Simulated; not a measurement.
# NaCrSe2, PBE with spin-orbit coupling: a self-consistent calculation at fixed positions

Program: an electronic-structure code (development build), plane waves with its own PAW datasets. The cell is strained, with displaced atoms. It was generated, and needn't be a real material.

## Input

Lengths are in Å, energies in eV and positions fractional. Keys for the starting density, mixing and convergence are left out.

```yaml
crystal:
  lattice:
    - [1.87983, 3.228779, 0.022905]
    - [-1.871369, 3.223893, -0.021495]
    - [0.077427, -2.14942, 6.795564]
  atoms:
    - { symbol: Na, position: [0.516514, 0.47865, 0.515798] }
    - { symbol: Cr, position: [0.01556, 0.004612, 0.969284], spin: 3, spin_axis: [0.01086, -0.30155, 0.95339] }
    - { symbol: Se, position: [0.389667, 0.216632, 0.840368] }
    - { symbol: Se, position: [0.676993, 0.812329, 0.20526] }
kpoints:
  mp_grid: { grid: [6, 6, 3], shift: [0.0, 0.5, 0.0] }
magnetization:
  noncollinear: true
  spin_orbit: true
scf:
  occupations: { method: methfessel_paxton, width: 0.2142 }
hamiltonian:
  pseudopotentials: { kind: paw_fr }
  xc: pbe
basis:
  ecutwfc: 420
```

## Result

- Free energy: -15804.3915 eV per cell, -3951.0979 eV per atom (its zero depends on the PAW datasets)
- Energy extrapolated to zero smearing: -15804.3931 eV per cell
- Valence electrons: 55
- k-points at the start of the run: 108
- Spin: spinor wavefunctions
- Total spin moment of the cell: about (-0.7, -0.4, 2.9) μB

Electrons near each atom are the smooth valence density's integral over a sphere (radii in Å: Na 1.40, Cr 1.40, Se 1.40). The spheres may overlap, only waves up to 11 Å⁻¹ are summed, and the values aren't ionic charges. The spin moments are the program's own, under a smooth weight round each atom that overlaps its neighbours', so an atom can show some of a neighbour's spin and they needn't add up to the total.

| Atom | Electrons | Spin moment (x, y, z), μB |
|---|---|---|
| Na 1 | 8.26 | 0.00, 0.00, 0.01 |
| Cr 2 | 13.66 | -0.57, -0.36, 2.51 |
| Se 3 | 15.50 | -0.02, -0.01, 0.10 |
| Se 4 | 15.07 | 0.01, 0.00, -0.03 |

Long-wave Fourier components of the smooth valence density, as the integral over the cell of the density times exp(-iG·r), in electrons:

| h k l | d, Å | Re | Im |
|---|---|---|---|
| 0 0 1 | 6.795 | 16.3 | 1.46 |
| 0 0 2 | 3.397 | 1.13 | 6.82 |
| 1 0 0 | 3.216 | -10.9 | 2.69 |
| 0 1 0 | 3.189 | 9.73 | -1.84 |
| 1 1 -1 | 3.187 | 1.26 | -3.72 |
| 0 1 -1 | 3.105 | -0.81 | -1.45 |
| 1 1 0 | 3.076 | -3.63 | 5.16 |
| 1 0 -1 | 3.075 | -5.64 | -1.32 |
| 1 0 1 | 2.764 | 24.0 | -3.74 |
| 1 1 -2 | 2.725 | 31.9 | -3.13 |
| 0 1 1 | 2.709 | 34.6 | -3.00 |
| 0 1 -2 | 2.561 | -15.6 | -8.85 |
| 1 1 1 | 2.530 | -10.3 | 6.84 |
| 1 0 -2 | 2.514 | -2.20 | -4.67 |

This state isn't known to be the ground state.
